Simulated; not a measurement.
# Pd4Lu4Pb2, PBE: a self-consistent calculation at fixed positions

Program: an electronic-structure code (development build), plane waves with its own PAW datasets. The cell is a slab in vacuum. It was generated, and needn't be a real material.

## Input

Lengths are in Å, energies in eV and positions fractional. Keys for the starting density, mixing and convergence are left out.

```yaml
crystal:
  lattice:
    - [7.569241, 0.0, 0.0]
    - [-0.252289, -7.622874, 0.0]
    - [0.0, 0.0, 13.832233]
  atoms:
    - { symbol: Pd, position: [0.864066, 0.387638, 0.077557] }
    - { symbol: Pd, position: [0.387665, 0.18165, 0.064623] }
    - { symbol: Pd, position: [0.098358, 0.637006, 0.050884] }
    - { symbol: Pd, position: [0.628933, 0.897199, 0.060623] }
    - { symbol: Lu, position: [0.66466, 0.198624, 0.190817] }
    - { symbol: Lu, position: [0.183744, 0.37131, 0.198258] }
    - { symbol: Lu, position: [0.309703, 0.871238, 0.195443] }
    - { symbol: Lu, position: [0.83232, 0.677905, 0.178082] }
    - { symbol: Pb, position: [0.01794, 0.012165, 0.05754] }
    - { symbol: Pb, position: [0.514079, 0.474035, 0.058756] }
kpoints:
  mp_grid: { grid: [3, 3, 1], shift: [0.5, 0.0, 0.0] }
magnetization:
  spin_polarized: false
scf:
  occupations: { method: fermi_dirac }
  lower_state_search: "off"
hamiltonian:
  pseudopotentials: { kind: paw }
  xc: pbe
basis:
  ecutwfc: 420
```

## Result

- Free energy: -110631.2587 eV per cell, -11063.1259 eV per atom (its zero depends on the PAW datasets)
- Energy extrapolated to zero smearing: -110631.1084 eV per cell
- Valence electrons: 200
- k-points at the start of the run: 5
- Spin: not polarised

Electrons near each atom are the smooth valence density's integral over a sphere (radii in Å: Pd 1.40, Lu 1.40, Pb 1.40). The spheres may overlap, only waves up to 11 Å⁻¹ are summed, and the values aren't ionic charges.

| Atom | Electrons |
|---|---|
| Pd 1 | 17.43 |
| Pd 2 | 17.44 |
| Pd 3 | 17.24 |
| Pd 4 | 17.15 |
| Lu 5 | 22.88 |
| Lu 6 | 22.72 |
| Lu 7 | 22.67 |
| Lu 8 | 22.86 |
| Pb 9 | 12.01 |
| Pb 10 | 12.20 |

Long-wave Fourier components of the smooth valence density, as its integral over the cell times exp(-iG·r), in electrons:

| h k l | d, Å | Re | Im |
|---|---|---|---|
| 0 0 1 | 13.832 | 126 | -128 |
| 0 1 0 | 7.623 | -5.99 | -7.40 |
| 1 0 0 | 7.565 | 0.85 | 1.22 |
| 0 0 2 | 6.916 | -2.61 | -125 |
| 0 1 1 | 6.676 | -10.1 | 0.56 |
| 0 1 -1 | 6.676 | 2.05 | -7.49 |
| 1 0 1 | 6.637 | 0.36 | 4.72 |
| 1 0 -1 | 6.637 | 1.77 | 5.10 |
| 1 -1 0 | 5.461 | -26.8 | -19.5 |
| 1 1 0 | 5.283 | -27.6 | 13.3 |
| 0 1 2 | 5.122 | -5.00 | 7.24 |
| 0 1 -2 | 5.122 | 5.05 | -2.66 |
| 1 0 2 | 5.104 | 7.99 | 5.23 |
| 1 0 -2 | 5.104 | -6.47 | 7.34 |

This state isn't known to be the ground state.
